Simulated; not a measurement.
# MgInF5, r2SCAN: a self-consistent calculation at fixed positions

Program: an electronic-structure code (development build), plane waves with its own PAW datasets. The cell is a known structure type with other elements put in, at an estimated volume, with no exact symmetry. It was generated, and needn't be a real material.

## Input

Lengths are in Å, energies in eV and positions fractional. Keys for the starting density, mixing and convergence are left out.

```yaml
crystal:
  lattice:
    - [0.06031325, -0.0848845, 3.87827305]
    - [3.74388111, -3.25558118, 2.07434757]
    - [3.81140192, 3.40731977, -1.95062309]
  atoms:
    - { symbol: Mg, position: [0.0209, 0.996081, 0.001214] }
    - { symbol: In, position: [0.991405, 0.501088, 0.488619] }
    - { symbol: F, position: [0.988129, 0.734213, 0.740125] }
    - { symbol: F, position: [0.011436, 0.259567, 0.259954] }
    - { symbol: F, position: [0.49902, 0.521551, 0.495992] }
    - { symbol: F, position: [0.677037, 0.795568, 0.185687] }
    - { symbol: F, position: [0.267616, 0.232119, 0.787899] }
kpoints:
  mp_grid: { grid: [6, 4, 4], shift: [0.0, 0.5, 0.0] }
magnetization:
  spin_polarized: false
scf:
  occupations: { method: fermi_dirac }
  lower_state_search: "off"
hamiltonian:
  pseudopotentials: { kind: paw }
  xc: r2scan
basis:
  ecutwfc: 500
```

## Result

- Free energy: -11591.5732 eV per cell, -1655.9390 eV per atom (its zero depends on the PAW datasets)
- Energy extrapolated to zero smearing: -11591.5732 eV per cell
- Valence electrons: 58
- k-points at the start of the run: 48
- Spin: not polarised

Electrons near each atom are the smooth valence density's integral over a sphere (radii in Å: Mg 1.40, In 1.40, F 0.96). The spheres may overlap, only waves up to 11 Å⁻¹ are summed, and the values aren't ionic charges.

| Atom | Electrons |
|---|---|
| Mg 1 | 8.99 |
| In 2 | 13.20 |
| F 3 | 6.87 |
| F 4 | 6.90 |
| F 5 | 6.88 |
| F 6 | 6.79 |
| F 7 | 6.82 |

Long-wave Fourier components of the smooth valence density, as its integral over the cell times exp(-iG·r), in electrons:

| h k l | d, Å | Re | Im |
|---|---|---|---|
| 0 0 1 | 5.058 | -5.05 | -0.58 |
| 0 1 0 | 4.859 | -6.68 | 0.93 |
| 0 1 1 | 3.774 | 22.3 | -0.26 |
| 1 1 0 | 3.494 | -8.79 | -3.04 |
| 1 1 -1 | 3.405 | 18.7 | 0.20 |
| 1 0 -1 | 3.401 | -6.70 | -1.97 |
| 0 1 -1 | 3.285 | 22.7 | 0.61 |
| 1 0 0 | 3.273 | 17.7 | -1.13 |
| 1 2 0 | 2.538 | -2.67 | 0.63 |
| 1 1 1 | 2.534 | -5.69 | -0.35 |
| 0 0 2 | 2.529 | 0.17 | -0.23 |
| 1 0 -2 | 2.518 | -5.44 | -1.17 |
| 1 1 -2 | 2.434 | 13.5 | -1.49 |
| 0 2 0 | 2.429 | -0.98 | 0.12 |

This state isn't known to be the ground state.
